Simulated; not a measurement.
# V2O10As2, RPBE +U: a self-consistent calculation at fixed positions

Program: an electronic-structure code (development build), plane waves with its own PAW datasets. The cell is a known structure type with other elements put in, at an estimated volume. It was generated, and needn't be a real material.

## Input

Lengths are in Å, energies in eV and positions fractional. Keys for the starting density, mixing and convergence are left out.

```yaml
crystal:
  lattice:
    - [6.36353517, 0.0, 0.0]
    - [0.0, 6.36353517, 0.0]
    - [0.0, 0.0, 4.09896445]
  atoms:
    - { symbol: V, position: [0.25, 0.25, 0.7819] }
    - { symbol: V, position: [0.75, 0.75, 0.2181] }
    - { symbol: O, position: [0.25, 0.25, 0.2036] }
    - { symbol: O, position: [0.75, 0.75, 0.7964] }
    - { symbol: As, position: [0.25, 0.75, 0.5] }
    - { symbol: As, position: [0.75, 0.25, 0.5] }
    - { symbol: O, position: [0.75, 0.4446, 0.2877] }
    - { symbol: O, position: [0.0554, 0.75, 0.2877] }
    - { symbol: O, position: [0.75, 0.0554, 0.2877] }
    - { symbol: O, position: [0.4446, 0.75, 0.2877] }
    - { symbol: O, position: [0.25, 0.5554, 0.7123] }
    - { symbol: O, position: [0.5554, 0.25, 0.7123] }
    - { symbol: O, position: [0.25, 0.9446, 0.7123] }
    - { symbol: O, position: [0.9446, 0.25, 0.7123] }
kpoints:
  mp_grid: { grid: [3, 3, 5], shift: [0.0, 0.0, 0.5] }
magnetization:
  spin_polarized: false
scf:
  occupations: { method: fermi_dirac, width: 0.0321 }
  lower_state_search: "off"
hamiltonian:
  pseudopotentials: { kind: paw }
  xc: rpbe
  hubbard:
    projectors: all-electron-ortho-atomic
    sites: [{ species: V, l: d, u_eff: 1.2 }]
basis:
  ecutwfc: 420
```

## Result

- Free energy: -21237.5041 eV per cell, -1516.9646 eV per atom (its zero depends on the PAW datasets)
- Energy extrapolated to zero smearing: -21237.5041 eV per cell
- Valence electrons: 116
- k-points at the start of the run: 9
- Spin: not polarised

Electrons near each atom are the smooth valence density's integral over a sphere (radii in Å: V 1.40, O 0.95, As 1.40). The spheres may overlap, only waves up to 11 Å⁻¹ are summed, and the values aren't ionic charges.

| Atom | Electrons |
|---|---|
| V 1 | 13.06 |
| V 2 | 13.06 |
| O 3 | 5.58 |
| O 4 | 5.58 |
| As 5 | 20.00 |
| As 6 | 20.00 |
| O 7 | 6.06 |
| O 8 | 6.06 |
| O 9 | 6.06 |
| O 10 | 6.06 |
| O 11 | 6.06 |
| O 12 | 6.06 |
| O 13 | 6.06 |
| O 14 | 6.06 |

Eigenvalues of the Hubbard occupation matrices (for one spin):

- V 1 3d: 0.25 0.30 0.33 0.33 0.35
- V 2 3d: 0.25 0.30 0.33 0.33 0.35

Long-wave Fourier components of the smooth valence density, as the integral over the cell of the density times exp(-iG·r), in electrons:

| h k l | d, Å | Re | Im |
|---|---|---|---|
| 1 1 0 | 4.500 | 7.79 | 0.00 |
| 1 -1 0 | 4.500 | -7.79 | 0.00 |
| 0 0 1 | 4.099 | -25.7 | 0.00 |
| 0 1 1 | 3.446 | 20.6 | 0.00 |
| 0 1 -1 | 3.446 | -20.6 | 0.00 |
| 1 0 1 | 3.446 | 20.6 | 0.00 |
| 1 0 -1 | 3.446 | -20.6 | 0.00 |
| 0 2 0 | 3.182 | -50.4 | 0.00 |
| 2 0 0 | 3.182 | -50.4 | 0.00 |
| 1 1 1 | 3.030 | -28.5 | 0.00 |
| 1 1 -1 | 3.030 | -28.5 | 0.00 |
| 1 -1 1 | 3.030 | 28.5 | 0.00 |
| 1 -1 -1 | 3.030 | 28.5 | 0.00 |
| 0 2 1 | 2.513 | 13.1 | 0.00 |

This state isn't known to be the ground state.
